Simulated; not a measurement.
# Cu2Ir4S8, r2SCAN +U: a self-consistent calculation at fixed positions

Program: an electronic-structure code (development build), plane waves with its own PAW datasets. The cell is a slab in vacuum. It was generated, and needn't be a real material.

## Input

Lengths are in Å, energies in eV and positions fractional. Keys for the starting density, mixing and convergence are left out.

```yaml
crystal:
  lattice:
    - [7.012009, 0.0, 0.0]
    - [0.301883, -6.692634, 0.0]
    - [0.0, 0.0, 20.84300799]
  atoms:
    - { symbol: Cu, position: [0.943906, 0.050483, 0.40781062], spin: 1.0 }
    - { symbol: Cu, position: [0.452967, 0.051827, 0.53422338], spin: 1.0 }
    - { symbol: Ir, position: [0.934308, 0.299012, 0.58992289], spin: 1.0 }
    - { symbol: Ir, position: [0.692602, 0.569174, 0.46387468], spin: 1.0 }
    - { symbol: Ir, position: [0.922735, 0.801678, 0.5817565], spin: 1.0 }
    - { symbol: Ir, position: [0.197937, 0.582949, 0.46532651], spin: 1.0 }
    - { symbol: S, position: [0.427859, 0.807934, 0.45501876] }
    - { symbol: S, position: [0.703031, 0.557184, 0.58022741] }
    - { symbol: S, position: [0.445845, 0.315405, 0.45882009] }
    - { symbol: S, position: [0.187816, 0.567793, 0.57776875] }
    - { symbol: S, position: [0.955941, 0.299384, 0.47848621] }
    - { symbol: S, position: [0.704537, 0.043057, 0.59218938] }
    - { symbol: S, position: [0.951513, 0.792307, 0.46887373] }
    - { symbol: S, position: [0.202203, 0.053224, 0.59103954] }
kpoints:
  mp_grid: { grid: [3, 3, 1], shift: [0.0, 0.5, 0.0] }
magnetization:
  spin_polarized: true
scf:
  occupations: { method: cold, width: 0.1083 }
  lower_state_search: "off"
hamiltonian:
  pseudopotentials: { kind: paw }
  xc: r2scan
  hubbard:
    projectors: all-electron-ortho-atomic
    sites:
      - { species: Cu, l: d, u_eff: 1.84 }
      - { species: Ir, l: d, u_eff: 1.94 }
efield:
  axis: 3
  dipole_correction: true
  amplitude: -0.226
basis:
  ecutwfc: 500
```

## Result

- Free energy: -68296.0331 eV per cell, -4878.2881 eV per atom (its zero depends on the PAW datasets)
- Energy extrapolated to zero smearing: -68296.0368 eV per cell
- Valence electrons: 154
- k-points at the start of the run: 5
- Spin: collinear, with every site's spin moment under 0.01 μB

Electrons near each atom are the smooth valence density's integral over a sphere (radii in Å: Cu 1.40, Ir 1.40, S 1.32). The spheres may overlap, only waves up to 11 Å⁻¹ are summed, and the values aren't ionic charges.

| Atom | Electrons |
|---|---|
| Cu 1 | 18.46 |
| Cu 2 | 18.99 |
| Ir 3 | 16.01 |
| Ir 4 | 15.93 |
| Ir 5 | 16.23 |
| Ir 6 | 16.23 |
| S 7 | 5.46 |
| S 8 | 5.45 |
| S 9 | 5.28 |
| S 10 | 5.33 |
| S 11 | 5.43 |
| S 12 | 5.63 |
| S 13 | 5.78 |
| S 14 | 5.36 |

Long-wave Fourier components of the smooth valence density, as its integral over the cell times exp(-iG·r), in electrons:

| h k l | d, Å | Re | Im |
|---|---|---|---|
| 0 0 1 | 20.843 | -139 | 10.6 |
| 0 0 2 | 10.421 | 99.6 | -15.7 |
| 1 0 0 | 7.005 | 27.1 | 12.9 |
| 0 0 3 | 6.948 | -49.3 | 12.6 |
| 0 1 0 | 6.693 | 7.21 | 3.50 |
| 1 0 1 | 6.640 | -23.8 | -7.65 |
| 1 0 -1 | 6.640 | -18.1 | -12.7 |
| 0 1 1 | 6.372 | -2.38 | -3.34 |
| 0 1 -1 | 6.372 | -6.60 | -5.44 |
| 1 0 2 | 5.814 | 9.29 | -0.49 |
| 1 0 -2 | 5.814 | 0.29 | 6.31 |
| 0 1 2 | 5.631 | -6.53 | 2.76 |
| 0 1 -2 | 5.631 | 1.62 | 10.2 |
| 0 0 4 | 5.211 | 3.54 | -3.21 |

This state isn't known to be the ground state.
